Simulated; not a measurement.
# Ag4Er4Ca4, PBE: a self-consistent calculation at fixed positions

Program: an electronic-structure code (development build), plane waves with its own PAW datasets. The cell is a known structure type with other elements put in, then strained and with its atoms displaced. It was generated, and needn't be a real material.

## Input

Lengths are in Å, energies in eV and positions fractional. Keys for the starting density, mixing and convergence are left out.

```yaml
crystal:
  lattice:
    - [7.864622, -0.018473, -0.004162]
    - [-0.011265, 4.797618, -0.005167]
    - [-0.004764, -0.009699, 9.015868]
  atoms:
    - { symbol: Ag, position: [0.275175, 0.272448, 0.399679] }
    - { symbol: Ag, position: [0.196395, 0.708734, 0.925616] }
    - { symbol: Ag, position: [0.76419, 0.289787, 0.104023] }
    - { symbol: Ag, position: [0.767353, 0.704974, 0.626274] }
    - { symbol: Er, position: [0.028904, 0.252866, 0.692327] }
    - { symbol: Er, position: [0.487258, 0.800778, 0.196042] }
    - { symbol: Er, position: [0.490883, 0.283523, 0.845784] }
    - { symbol: Er, position: [0.971157, 0.744035, 0.329789] }
    - { symbol: Ca, position: [0.148399, 0.147148, 0.082343] }
    - { symbol: Ca, position: [0.365768, 0.814252, 0.592479] }
    - { symbol: Ca, position: [0.65035, 0.326346, 0.459035] }
    - { symbol: Ca, position: [0.865569, 0.766942, 0.928288] }
kpoints:
  mp_grid: { grid: [3, 4, 2], shift: [0.0, 0.0, 0.5] }
magnetization:
  spin_polarized: false
scf:
  occupations: { method: fermi_dirac }
  lower_state_search: "off"
hamiltonian:
  pseudopotentials: { kind: paw }
  xc: pbe
basis:
  ecutwfc: 420
```

## Result

- Free energy: -85974.8759 eV per cell, -7164.5730 eV per atom (its zero depends on the PAW datasets)
- Energy extrapolated to zero smearing: -85973.6404 eV per cell
- Valence electrons: 204
- k-points at the start of the run: 12
- Spin: not polarised

Electrons near each atom are the smooth valence density's integral over a sphere (radii in Å: Ag 1.40, Er 1.40, Ca 1.40). The spheres may overlap, only waves up to 11 Å⁻¹ are summed, and the values aren't ionic charges.

| Atom | Electrons |
|---|---|
| Ag 1 | 18.08 |
| Ag 2 | 18.19 |
| Ag 3 | 18.07 |
| Ag 4 | 18.17 |
| Er 5 | 19.94 |
| Er 6 | 19.92 |
| Er 7 | 19.93 |
| Er 8 | 19.92 |
| Ca 9 | 8.62 |
| Ca 10 | 8.48 |
| Ca 11 | 8.58 |
| Ca 12 | 8.61 |

Long-wave Fourier components of the smooth valence density, as its integral over the cell times exp(-iG·r), in electrons:

| h k l | d, Å | Re | Im |
|---|---|---|---|
| 0 0 1 | 9.016 | 4.23 | 0.28 |
| 1 0 0 | 7.865 | 6.14 | -1.69 |
| 1 0 -1 | 5.930 | -7.98 | -8.33 |
| 1 0 1 | 5.923 | -7.08 | 3.78 |
| 0 1 0 | 4.798 | -9.15 | 0.66 |
| 0 0 2 | 4.508 | -7.46 | 1.66 |
| 0 1 -1 | 4.239 | -11.1 | 7.68 |
| 0 1 1 | 4.231 | 18.4 | -9.41 |
| 1 -1 0 | 4.104 | 5.14 | -18.6 |
| 1 1 0 | 4.087 | -7.95 | -1.32 |
| 2 0 0 | 3.932 | 4.21 | 6.33 |
| 1 0 -2 | 3.913 | -33.7 | -2.87 |
| 1 0 2 | 3.909 | 33.6 | -5.10 |
| 1 -1 1 | 3.737 | -28.6 | 9.46 |

This state isn't known to be the ground state.
